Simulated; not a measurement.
# Tl2, revPBE: a self-consistent calculation at fixed positions

Program: an electronic-structure code (development build), plane waves with its own PAW datasets. The system is an isolated atom, molecule or cluster in a periodic box.

## Input

Lengths are in Å, energies in eV and positions fractional. Keys for the starting density, mixing and convergence are left out.

```yaml
crystal:
  lattice:
    - [12.869539, 0.0, 0.0]
    - [0.0, 12.869539, 0.0]
    - [0.0, 0.0, 12.869539]
  atoms:
    - { symbol: Tl, position: [0.5, 0.5, 0.405992307], spin: -1.67 }
    - { symbol: Tl, position: [0.5, 0.5, 0.594007693], spin: 1.67 }
kpoints:
  mp_grid: { grid: [1, 1, 1], shift: [0.0, 0.0, 0.0] }
magnetization:
  spin_polarized: true
scf:
  occupations: { method: fermi_dirac, width: 0.0482 }
hamiltonian:
  pseudopotentials: { kind: paw }
  xc: revpbe
basis:
  ecutwfc: 420
```

## Result

- Free energy: -22906.3087 eV per cell, -11453.1543 eV per atom (its zero depends on the PAW datasets)
- Energy extrapolated to zero smearing: -22906.3074 eV per cell
- Valence electrons: 26
- k-points at the start of the run: 1
- Spin: collinear
- Total spin moment of the cell: about -2.0 μB

Electrons near each atom are the smooth valence density's integral over a sphere (radii in Å: Tl 1.40). The spheres may overlap, only waves up to 11 Å⁻¹ are summed, and the values aren't ionic charges. The spin moments are the program's own, from other spheres that don't overlap.

| Atom | Electrons | Spin moment, μB |
|---|---|---|
| Tl 1 | 11.35 | -0.09 |
| Tl 2 | 11.35 | -0.09 |

Long-wave Fourier components of the smooth valence density, as its integral over the cell times exp(-iG·r), in electrons:

| h k l | d, Å | Re | Im |
|---|---|---|---|
| 0 0 1 | 12.870 | -20.8 | 0.00 |
| 0 1 0 | 12.870 | -24.9 | 0.00 |
| 1 0 0 | 12.870 | -24.9 | 0.00 |
| 0 1 1 | 9.100 | 20.0 | 0.00 |
| 0 1 -1 | 9.100 | 20.0 | 0.00 |
| 1 0 1 | 9.100 | 20.0 | 0.00 |
| 1 0 -1 | 9.100 | 20.0 | 0.00 |
| 1 1 0 | 9.100 | 23.8 | 0.00 |
| 1 -1 0 | 9.100 | 23.8 | 0.00 |
| 1 1 1 | 7.430 | -19.1 | 0.00 |
| 1 1 -1 | 7.430 | -19.1 | 0.00 |
| 1 -1 1 | 7.430 | -19.1 | 0.00 |
| 1 -1 -1 | 7.430 | -19.1 | 0.00 |
| 0 0 2 | 6.435 | 8.66 | 0.00 |

This state isn't known to be the ground state.
